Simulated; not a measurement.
# Nb5Te4, PBE: a self-consistent calculation at fixed positions

Program: an electronic-structure code (development build), plane waves with its own PAW datasets. The cell is strained, with displaced atoms. It was generated, and needn't be a real material.

## Input

Lengths are in Å, energies in eV and positions fractional. Keys for the starting density, mixing and convergence are left out.

```yaml
crystal:
  lattice:
    - [0.008983, -0.072561, 3.897451]
    - [5.163914, -4.911745, 2.060878]
    - [5.341882, 5.098696, -2.036169]
  atoms:
    - { symbol: Nb, position: [0.016777, 0.004904, 0.006182] }
    - { symbol: Nb, position: [0.352005, 0.944017, 0.675004] }
    - { symbol: Nb, position: [0.29529, 0.326248, 0.937064] }
    - { symbol: Nb, position: [0.598301, 0.075129, 0.297586] }
    - { symbol: Nb, position: [0.734356, 0.702971, 0.066855] }
    - { symbol: Te, position: [0.249408, 0.778997, 0.339851] }
    - { symbol: Te, position: [0.074789, 0.674201, 0.770494] }
    - { symbol: Te, position: [0.709282, 0.247829, 0.645388] }
    - { symbol: Te, position: [0.96374, 0.352442, 0.241518] }
kpoints:
  mp_grid: { grid: [5, 3, 3], shift: [0.5, 0.0, 0.5] }
magnetization:
  spin_polarized: false
scf:
  occupations: { method: fermi_dirac }
  lower_state_search: "off"
hamiltonian:
  pseudopotentials: { kind: paw }
  xc: pbe
basis:
  ecutwfc: 420
```

## Result

- Free energy: -50683.5533 eV per cell, -5631.5059 eV per atom (its zero depends on the PAW datasets)
- Energy extrapolated to zero smearing: -50683.4441 eV per cell
- Valence electrons: 129
- k-points at the start of the run: 23
- Spin: not polarised

Electrons near each atom are the smooth valence density's integral over a sphere (radii in Å: Nb 1.40, Te 1.40). The spheres may overlap, only waves up to 11 Å⁻¹ are summed, and the values aren't ionic charges.

| Atom | Electrons |
|---|---|
| Nb 1 | 11.37 |
| Nb 2 | 11.31 |
| Nb 3 | 11.26 |
| Nb 4 | 11.41 |
| Nb 5 | 11.38 |
| Te 6 | 14.33 |
| Te 7 | 14.31 |
| Te 8 | 14.21 |
| Te 9 | 14.29 |

Long-wave Fourier components of the smooth valence density, as its integral over the cell times exp(-iG·r), in electrons:

| h k l | d, Å | Re | Im |
|---|---|---|---|
| 0 0 1 | 7.350 | 10.2 | -2.33 |
| 0 1 0 | 7.085 | 11.4 | 0.22 |
| 0 1 1 | 5.250 | -7.28 | 0.91 |
| 0 1 -1 | 4.964 | -5.38 | 3.13 |
| 0 0 2 | 3.675 | -21.0 | -2.09 |
| 1 1 -1 | 3.675 | -0.45 | -2.84 |
| 1 1 0 | 3.659 | 5.15 | 2.73 |
| 1 0 -1 | 3.645 | 6.39 | 1.82 |
| 1 0 0 | 3.579 | 10.9 | -5.16 |
| 0 2 0 | 3.542 | -22.2 | 5.34 |
| 0 1 2 | 3.340 | -4.21 | -3.56 |
| 0 2 1 | 3.264 | 11.3 | -2.87 |
| 0 1 -2 | 3.190 | 11.6 | 1.16 |
| 0 2 -1 | 3.123 | -2.58 | 0.20 |

This state isn't known to be the ground state.
